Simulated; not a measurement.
# Mo2Al2B2, PBE: a self-consistent calculation at fixed positions

Program: an electronic-structure code (development build), plane waves with its own PAW datasets. The cell is disordered. It was generated, and needn't be a real material.

## Input

Lengths are in Å, energies in eV and positions fractional. Keys for the starting density, mixing and convergence are left out.

```yaml
crystal:
  lattice:
    - [3.805627, 0.74625, 0.255457]
    - [-0.068266, 3.701721, 0.549706]
    - [-0.539661, -0.07649, 5.149492]
  atoms:
    - { symbol: Mo, position: [0.546952, 0.803056, 0.711289] }
    - { symbol: Mo, position: [0.493508, 0.911679, 0.195172] }
    - { symbol: Al, position: [0.058571, 0.651947, 0.453032] }
    - { symbol: Al, position: [0.91216, 0.332502, 0.136024] }
    - { symbol: B, position: [0.952958, 0.148174, 0.597023] }
    - { symbol: B, position: [0.21865, 0.371203, 0.822517] }
kpoints:
  mp_grid: { grid: [5, 5, 4], shift: [0.0, 0.5, 0.0] }
magnetization:
  spin_polarized: false
scf:
  occupations: { method: fermi_dirac }
  lower_state_search: "off"
hamiltonian:
  pseudopotentials: { kind: paw }
  xc: pbe
basis:
  ecutwfc: 420
```

## Result

- Free energy: -11293.6857 eV per cell, -1882.2810 eV per atom (its zero depends on the PAW datasets)
- Energy extrapolated to zero smearing: -11293.6159 eV per cell
- Valence electrons: 40
- k-points at the start of the run: 51
- Spin: not polarised

Electrons near each atom are the smooth valence density's integral over a sphere (radii in Å: Mo 1.40, Al 1.40, B 1.15). The spheres may overlap, only waves up to 11 Å⁻¹ are summed, and the values aren't ionic charges.

| Atom | Electrons |
|---|---|
| Mo 1 | 12.99 |
| Mo 2 | 13.05 |
| Al 3 | 3.47 |
| Al 4 | 2.91 |
| B 5 | 2.97 |
| B 6 | 3.02 |

Long-wave Fourier components of the smooth valence density, as the integral over the cell of the density times exp(-iG·r), in electrons:

| h k l | d, Å | Re | Im |
|---|---|---|---|
| 0 0 1 | 5.121 | -0.32 | 1.85 |
| 1 0 0 | 3.814 | -14.5 | 1.24 |
| 0 1 0 | 3.643 | 9.60 | 10.9 |
| 0 1 1 | 3.192 | -1.34 | -4.91 |
| 1 0 -1 | 3.159 | -0.89 | -1.82 |
| 1 0 1 | 2.967 | -3.17 | -0.59 |
| 1 1 0 | 2.924 | -10.8 | -10.3 |
| 0 1 -1 | 2.786 | 2.38 | 3.06 |
| 1 1 1 | 2.613 | -0.70 | 1.54 |
| 0 0 2 | 2.561 | -10.6 | -7.32 |
| 1 1 -1 | 2.472 | -3.12 | -0.56 |
| 1 -1 0 | 2.416 | -4.68 | 10.4 |
| 1 -1 -1 | 2.310 | 2.35 | -5.62 |
| 0 1 2 | 2.252 | -0.55 | -10.9 |

This state isn't known to be the ground state.
